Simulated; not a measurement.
# Si6Cu4Ca5, PBE: a self-consistent calculation at fixed positions

Program: an electronic-structure code (development build), plane waves with its own PAW datasets. The system is an isolated atom, molecule or cluster in a periodic box.

## Input

Lengths are in Å, energies in eV and positions fractional. Keys for the starting density, mixing and convergence are left out.

```yaml
crystal:
  lattice:
    - [15.249344, 0.0, 0.0]
    - [0.0, 15.249344, 0.0]
    - [0.0, 0.0, 15.249344]
  atoms:
    - { symbol: Si, position: [0.374393103, 0.374393103, 0.333353225] }
    - { symbol: Si, position: [0.625606897, 0.374393103, 0.333353225] }
    - { symbol: Cu, position: [0.5, 0.374393103, 0.416676613], spin: 1 }
    - { symbol: Si, position: [0.374393103, 0.625606897, 0.333353225] }
    - { symbol: Cu, position: [0.374393103, 0.5, 0.416676613], spin: 1 }
    - { symbol: Si, position: [0.5, 0.5, 0.644261387] }
    - { symbol: Si, position: [0.5, 0.5, 0.5] }
    - { symbol: Si, position: [0.625606897, 0.625606897, 0.333353225] }
    - { symbol: Ca, position: [0.374393103, 0.374393103, 0.572130693] }
    - { symbol: Cu, position: [0.5, 0.625606897, 0.416676613], spin: 1 }
    - { symbol: Cu, position: [0.625606897, 0.5, 0.416676613], spin: 1 }
    - { symbol: Ca, position: [0.5, 0.5, 0.261222532] }
    - { symbol: Ca, position: [0.625606897, 0.374393103, 0.572130693] }
    - { symbol: Ca, position: [0.374393103, 0.625606897, 0.572130693] }
    - { symbol: Ca, position: [0.625606897, 0.625606897, 0.572130693] }
kpoints:
  mp_grid: { grid: [1, 1, 1], shift: [0.0, 0.0, 0.0] }
magnetization:
  spin_polarized: true
scf:
  occupations: { method: fermi_dirac }
hamiltonian:
  pseudopotentials: { kind: paw }
  xc: pbe
basis:
  ecutwfc: 420
```

## Result

- Free energy: -39389.0224 eV per cell, -2625.9348 eV per atom (its zero depends on the PAW datasets)
- Energy extrapolated to zero smearing: -39388.7320 eV per cell
- Valence electrons: 150
- k-points at the start of the run: 1
- Spin: collinear
- Total spin moment of the cell: about 1.1 μB

Electrons near each atom are the smooth valence density's integral over a sphere (radii in Å: Si 1.40, Cu 1.40, Ca 1.40). The spheres may overlap, only waves up to 11 Å⁻¹ are summed, and the values aren't ionic charges. The spin moments are the program's own, from other spheres that don't overlap.

| Atom | Electrons | Spin moment, μB |
|---|---|---|
| Si 1 | 3.07 | 0.01 |
| Si 2 | 3.07 | 0.01 |
| Cu 3 | 18.81 | 0.01 |
| Si 4 | 3.07 | 0.01 |
| Cu 5 | 18.81 | 0.01 |
| Si 6 | 3.34 | 0.00 |
| Si 7 | 3.91 | 0.01 |
| Si 8 | 3.07 | 0.01 |
| Ca 9 | 8.41 | 0.04 |
| Cu 10 | 18.81 | 0.01 |
| Cu 11 | 18.81 | 0.01 |
| Ca 12 | 8.50 | 0.03 |
| Ca 13 | 8.41 | 0.04 |
| Ca 14 | 8.41 | 0.04 |
| Ca 15 | 8.41 | 0.04 |

Long-wave Fourier components of the smooth valence density, as its integral over the cell times exp(-iG·r), in electrons:

| h k l | d, Å | Re | Im |
|---|---|---|---|
| 0 0 1 | 15.249 | -114 | -41.3 |
| 0 1 0 | 15.249 | -119 | 0.00 |
| 1 0 0 | 15.249 | -119 | 0.00 |
| 0 1 1 | 10.783 | 90.4 | 35.5 |
| 0 1 -1 | 10.783 | 90.4 | -35.5 |
| 1 0 1 | 10.783 | 90.4 | 35.5 |
| 1 0 -1 | 10.783 | 90.4 | -35.5 |
| 1 1 0 | 10.783 | 94.7 | 0.00 |
| 1 -1 0 | 10.783 | 94.7 | 0.00 |
| 1 1 1 | 8.804 | -70.9 | -30.0 |
| 1 1 -1 | 8.804 | -70.9 | 30.0 |
| 1 -1 1 | 8.804 | -70.9 | -30.0 |
| 1 -1 -1 | 8.804 | -70.9 | 30.0 |
| 0 0 2 | 7.625 | 45.1 | 45.8 |

This state isn't known to be the ground state.
